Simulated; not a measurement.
# Co2F6Na2, LDA: a self-consistent calculation at fixed positions

Program: an electronic-structure code (development build), plane waves with its own PAW datasets. The cell is a known structure type with other elements put in, at an estimated volume. It was generated, and needn't be a real material.

## Input

Lengths are in Å, energies in eV and positions fractional. Keys for the starting density, mixing and convergence are left out.

```yaml
crystal:
  lattice:
    - [0.0, 4.14182257, 4.14182257]
    - [4.14182257, 0.0, 4.14182257]
    - [4.14182257, 4.14182257, 0.0]
  atoms:
    - { symbol: Co, position: [0.0, 0.0, 0.0], spin: 3.0 }
    - { symbol: Co, position: [0.5, 0.5, 0.5], spin: -3.0 }
    - { symbol: F, position: [0.75, 0.25, 0.25] }
    - { symbol: F, position: [0.25, 0.75, 0.75] }
    - { symbol: F, position: [0.25, 0.75, 0.25] }
    - { symbol: F, position: [0.75, 0.25, 0.75] }
    - { symbol: F, position: [0.25, 0.25, 0.75] }
    - { symbol: F, position: [0.75, 0.75, 0.25] }
    - { symbol: Na, position: [0.25, 0.25, 0.25] }
    - { symbol: Na, position: [0.75, 0.75, 0.75] }
kpoints:
  mp_grid: { grid: [4, 4, 4], shift: [0.0, 0.0, 0.0] }
magnetization:
  spin_polarized: true
scf:
  occupations: { method: fermi_dirac, width: 0.0303 }
hamiltonian:
  pseudopotentials: { kind: paw }
  xc: lda
basis:
  ecutwfc: 420
```

## Result

- Free energy: -17823.3415 eV per cell, -1782.3341 eV per atom (its zero depends on the PAW datasets)
- Energy extrapolated to zero smearing: -17823.2855 eV per cell
- Valence electrons: 94
- k-points at the start of the run: 8
- Spin: collinear
- Total spin moment of the cell: about 0.0 μB

Electrons near each atom are the smooth valence density's integral over a sphere (radii in Å: Co 1.39, F 0.96, Na 1.40). The spheres may overlap, only waves up to 11 Å⁻¹ are summed, and the values aren't ionic charges. The spin moments are the program's own, from other spheres that don't overlap.

| Atom | Electrons | Spin moment, μB |
|---|---|---|
| Co 1 | 16.33 | 2.43 |
| Co 2 | 16.33 | -2.44 |
| F 3 | 6.65 | 0.00 |
| F 4 | 6.65 | 0.00 |
| F 5 | 6.65 | 0.00 |
| F 6 | 6.65 | 0.00 |
| F 7 | 6.65 | 0.00 |
| F 8 | 6.65 | 0.00 |
| Na 9 | 8.08 | 0.00 |
| Na 10 | 8.08 | 0.00 |

Long-wave Fourier components of the smooth valence density, as the integral over the cell of the density times exp(-iG·r), in electrons:

| h k l | d, Å | Re | Im |
|---|---|---|---|
| 0 1 1 | 4.142 | 25.9 | 0.00 |
| 1 0 1 | 4.142 | 25.9 | 0.00 |
| 1 1 0 | 4.142 | 25.9 | 0.00 |
| 0 1 -1 | 2.929 | 26.8 | 0.00 |
| 1 0 -1 | 2.929 | 26.8 | 0.00 |
| 1 1 2 | 2.929 | 26.8 | 0.00 |
| 1 2 1 | 2.929 | 26.8 | 0.00 |
| 1 -1 0 | 2.929 | 26.8 | 0.00 |
| 2 1 1 | 2.929 | 26.8 | 0.00 |
| 0 0 2 | 2.391 | -18.2 | 0.00 |
| 0 2 0 | 2.391 | -18.2 | 0.00 |
| 2 0 0 | 2.391 | -18.2 | 0.00 |
| 2 2 2 | 2.391 | -18.2 | 0.00 |
| 0 2 2 | 2.071 | 55.3 | 0.00 |

This state isn't known to be the ground state.
